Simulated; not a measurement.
# Cl6C2F6Si2, a composed functional: a self-consistent calculation at fixed positions

Program: an electronic-structure code (development build), plane waves with its own PAW datasets. The cell is a crystal's, with a point defect. It was generated, and needn't be a real material. It carries a charge of +1 e.

## Input

Lengths are in Å, energies in eV and positions fractional. Keys for the starting density, mixing and convergence are left out.

```yaml
crystal:
  lattice:
    - [5.756744, 4.618902, -0.008868]
    - [5.745833, -4.605362, 0.035938]
    - [0.277451, 0.030045, -6.139468]
  atoms:
    - { symbol: Cl, position: [0.352973, 0.355963, 0.239417] }
    - { symbol: C, position: [0.647505, 0.644361, 0.756328] }
    - { symbol: Cl, position: [0.303398, 0.949983, 0.195243] }
    - { symbol: Cl, position: [0.053957, 0.69942, 0.805009] }
    - { symbol: C, position: [0.69959, 0.052595, 0.806217] }
    - { symbol: Cl, position: [0.950174, 0.29926, 0.192835] }
    - { symbol: F, position: [0.372459, 0.371466, 0.028863] }
    - { symbol: F, position: [0.62999, 0.630995, 0.9716] }
    - { symbol: Cl, position: [0.176653, 0.175127, 0.640995] }
    - { symbol: Cl, position: [0.829719, 0.824924, 0.360579] }
    - { symbol: Si, position: [0.193061, 0.196473, 0.320204] }
    - { symbol: Si, position: [0.809685, 0.807705, 0.683257] }
    - { symbol: F, position: [0.52027, 0.29064, 0.315151] }
    - { symbol: F, position: [0.710427, 0.48182, 0.682907] }
    - { symbol: F, position: [0.481899, 0.705634, 0.684761] }
    - { symbol: F, position: [0.285441, 0.518105, 0.313246] }
kpoints:
  mp_grid: { grid: [3, 3, 3], shift: [0.0, 0.5, 0.5] }
magnetization:
  spin_polarized: false
scf:
  occupations: { method: fermi_dirac }
  lower_state_search: "off"
hamiltonian:
  pseudopotentials: { kind: paw }
  xc: { exchange: r2scan, correlation: pbesol }
total_charge: 1
basis:
  ecutwfc: 500
```

## Result

- Free energy: -13153.0599 eV per cell, -822.0662 eV per atom (its zero depends on the PAW datasets)
- Energy extrapolated to zero smearing: -13152.8821 eV per cell
- Valence electrons: 99
- k-points at the start of the run: 14
- Spin: not polarised

Electrons near each atom are the smooth valence density's integral over a sphere (radii in Å: Cl 1.28, C 1.06, F 0.96, Si 1.40). The spheres may overlap, only waves up to 11 Å⁻¹ are summed, and the values aren't ionic charges.

| Atom | Electrons |
|---|---|
| Cl 1 | 13.58 |
| C 2 | 6.19 |
| Cl 3 | 6.34 |
| Cl 4 | 6.37 |
| C 5 | 3.19 |
| Cl 6 | 6.34 |
| F 7 | 7.19 |
| F 8 | 6.93 |
| Cl 9 | 6.35 |
| Cl 10 | 6.35 |
| Si 11 | 5.29 |
| Si 12 | 4.57 |
| F 13 | 7.15 |
| F 14 | 6.98 |
| F 15 | 6.96 |
| F 16 | 7.23 |

Long-wave Fourier components of the smooth valence density, as the integral over the cell of the density times exp(-iG·r), in electrons:

| h k l | d, Å | Re | Im |
|---|---|---|---|
| 1 0 0 | 7.200 | -14.4 | -4.15 |
| 0 1 0 | 7.187 | -18.2 | -1.01 |
| 0 0 1 | 6.140 | 0.30 | -4.14 |
| 1 1 0 | 5.746 | -4.54 | -0.32 |
| 1 0 1 | 4.753 | -22.3 | 0.65 |
| 0 1 1 | 4.713 | -25.3 | -0.98 |
| 0 1 -1 | 4.625 | 16.3 | 1.26 |
| 1 -1 0 | 4.612 | 26.7 | -1.84 |
| 1 0 -1 | 4.595 | 14.5 | -1.92 |
| 1 1 1 | 4.288 | 17.8 | 0.54 |
| 1 1 -1 | 4.109 | -16.4 | -1.61 |
| 1 -1 1 | 3.705 | 1.83 | -0.61 |
| 1 -1 -1 | 3.671 | -1.23 | 0.33 |
| 2 0 0 | 3.600 | -7.55 | 1.83 |

This state isn't known to be the ground state.
